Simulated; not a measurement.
# H2Al2B2, a composed functional: a self-consistent calculation at fixed positions

Program: an electronic-structure code (development build), plane waves with its own PAW datasets. The cell is a known structure type with other elements put in, at an estimated volume, with no exact symmetry. It was generated, and needn't be a real material.

## Input

Lengths are in Å, energies in eV and positions fractional. Keys for the starting density, mixing and convergence are left out.

```yaml
crystal:
  lattice:
    - [3.02818793, 0.05250972, -0.13229118]
    - [1.40005698, -6.31264362, 0.05250363]
    - [0.12817597, 0.05293372, -2.7094942]
  atoms:
    - { symbol: H, position: [0.93105, 0.17835, 0.754143] }
    - { symbol: H, position: [0.073811, 0.825495, 0.236361] }
    - { symbol: Al, position: [0.302716, 0.3957, 0.285906] }
    - { symbol: Al, position: [0.724537, 0.596137, 0.693873] }
    - { symbol: B, position: [0.463638, 0.079676, 0.224733] }
    - { symbol: B, position: [0.539171, 0.924399, 0.732669] }
kpoints:
  mp_grid: { grid: [6, 3, 7], shift: [0.5, 0.5, 0.0] }
magnetization:
  spin_polarized: false
scf:
  occupations: { method: fermi_dirac, width: 0.0133 }
  lower_state_search: "off"
hamiltonian:
  pseudopotentials: { kind: paw }
  xc: { exchange: { rpw86: 0.36, pbe: 0.64 }, correlation: lyp }
basis:
  ecutwfc: 420
```

## Result

- Free energy: -1421.9850 eV per cell, -236.9975 eV per atom (its zero depends on the PAW datasets)
- Energy extrapolated to zero smearing: -1421.9841 eV per cell
- Valence electrons: 14
- k-points at the start of the run: 63
- Spin: not polarised

Electrons near each atom are the smooth valence density's integral over a sphere (radii in Å: H 0.66, Al 1.40, B 1.15). The spheres may overlap, only waves up to 11 Å⁻¹ are summed, and the values aren't ionic charges.

| Atom | Electrons |
|---|---|
| H 1 | 0.54 |
| H 2 | 0.54 |
| Al 3 | 2.88 |
| Al 4 | 2.81 |
| B 5 | 3.11 |
| B 6 | 3.06 |

Long-wave Fourier components of the smooth valence density, as its integral over the cell times exp(-iG·r), in electrons:

| h k l | d, Å | Re | Im |
|---|---|---|---|
| 0 1 0 | 6.333 | 1.84 | -0.16 |
| 0 2 0 | 3.166 | 1.32 | 0.00 |
| 1 0 0 | 2.957 | -1.95 | 0.02 |
| 1 1 0 | 2.914 | -2.16 | 0.06 |
| 0 0 1 | 2.700 | -0.10 | -0.02 |
| 0 1 -1 | 2.517 | 0.47 | -0.12 |
| 1 -1 0 | 2.494 | -1.28 | -0.04 |
| 0 1 1 | 2.452 | 0.07 | -0.11 |
| 1 2 0 | 2.418 | -1.42 | 0.07 |
| 0 3 0 | 2.111 | -1.01 | 0.01 |
| 1 0 1 | 2.097 | -0.61 | -0.04 |
| 0 2 -1 | 2.092 | 0.36 | -0.12 |
| 1 1 1 | 2.063 | 0.69 | 0.05 |
| 0 2 1 | 2.019 | -0.32 | -0.09 |

This state isn't known to be the ground state.
